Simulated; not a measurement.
# F12Pt2Mn2, PBE +U: a self-consistent calculation at fixed positions

Program: an electronic-structure code (development build), plane waves with its own PAW datasets. The cell matches entry 1536610 of the Crystallography Open Database, at 0.988 times its volume per atom.

## Input

Lengths are in Å, energies in eV and positions fractional. Keys for the starting density, mixing and convergence are left out.

```yaml
crystal:
  lattice:
    - [2.53486309, -1.46349748, 9.44887397]
    - [-2.53486309, 1.46350744, 4.72443698]
    - [2.53486309, 4.39051235, 0.0]
  atoms:
    - { symbol: F, position: [0.0555, 0.649, 0.1835] }
    - { symbol: F, position: [0.5555, 0.649, 0.6835] }
    - { symbol: F, position: [0.2605, 0.239, 0.6115] }
    - { symbol: F, position: [0.7605, 0.239, 0.1115] }
    - { symbol: F, position: [0.444, 0.872, 0.205] }
    - { symbol: F, position: [0.944, 0.872, 0.705] }
    - { symbol: F, position: [0.4445, 0.351, 0.3165] }
    - { symbol: F, position: [0.9445, 0.351, 0.8165] }
    - { symbol: F, position: [0.2395, 0.761, 0.8885] }
    - { symbol: F, position: [0.7395, 0.761, 0.3885] }
    - { symbol: F, position: [0.056, 0.128, 0.295] }
    - { symbol: F, position: [0.556, 0.128, 0.795] }
    - { symbol: Pt, position: [0.0, 0.0, 0.0] }
    - { symbol: Pt, position: [0.5, 0.0, 0.5] }
    - { symbol: Mn, position: [0.0, 0.5, 0.5], spin: 4.5 }
    - { symbol: Mn, position: [0.5, 0.5, 0.0], spin: -4.5 }
kpoints:
  mp_grid: { grid: [3, 4, 4], shift: [0.5, 0.0, 0.5] }
magnetization:
  spin_polarized: true
scf:
  occupations: { method: fermi_dirac, width: 0.0152 }
hamiltonian:
  pseudopotentials: { kind: paw }
  xc: pbe
  hubbard:
    projectors: all-electron-ortho-atomic
    sites: [{ species: Mn, l: d, u: 5.55, j: 0.73 }]
basis:
  ecutwfc: 420
```

## Result

- Free energy: -42536.3901 eV per cell, -2658.5244 eV per atom (its zero depends on the PAW datasets)
- Energy extrapolated to zero smearing: -42536.3901 eV per cell
- Valence electrons: 150
- k-points at the start of the run: 24
- Spin: collinear
- Total spin moment of the cell: about 0.0 μB

Electrons near each atom are the smooth valence density's integral over a sphere (radii in Å: F 0.96, Pt 1.40, Mn 1.40). The spheres may overlap, only waves up to 11 Å⁻¹ are summed, and the values aren't ionic charges. The spin moments are the program's own, from other spheres that don't overlap.

| Atom | Electrons | Spin moment, μB |
|---|---|---|
| F 1 | 6.78 | 0.02 |
| F 2 | 6.78 | -0.02 |
| F 3 | 6.78 | 0.02 |
| F 4 | 6.78 | -0.02 |
| F 5 | 6.78 | -0.02 |
| F 6 | 6.78 | 0.02 |
| F 7 | 6.78 | -0.02 |
| F 8 | 6.78 | 0.02 |
| F 9 | 6.78 | -0.02 |
| F 10 | 6.78 | 0.02 |
| F 11 | 6.78 | 0.02 |
| F 12 | 6.78 | -0.02 |
| Pt 13 | 18.07 | 0.02 |
| Pt 14 | 18.07 | -0.02 |
| Mn 15 | 14.34 | 4.14 |
| Mn 16 | 14.34 | -4.14 |

Long-wave Fourier components of the smooth valence density, as its integral over the cell times exp(-iG·r), in electrons:

| h k l | d, Å | Re | Im |
|---|---|---|---|
| 2 1 0 | 4.724 | 8.16 | 0.00 |
| 0 1 0 | 4.194 | 6.92 | 0.00 |
| 1 0 1 | 4.194 | 6.92 | 0.00 |
| 1 0 -1 | 4.194 | 6.92 | 0.00 |
| 1 1 1 | 3.732 | 60.4 | 0.00 |
| 2 0 0 | 3.732 | 60.4 | 0.00 |
| 1 1 -1 | 3.732 | 60.4 | 0.00 |
| 3 1 1 | 2.757 | 28.3 | 0.00 |
| 2 2 0 | 2.757 | 28.3 | 0.00 |
| 3 1 -1 | 2.757 | 28.3 | 0.00 |
| 1 -1 -1 | 2.535 | 10.0 | 0.00 |
| 0 0 2 | 2.535 | 10.0 | 0.00 |
| 1 -1 1 | 2.535 | 10.0 | 0.00 |
| 3 2 1 | 2.381 | -3.02 | 0.00 |

This state isn't known to be the ground state.
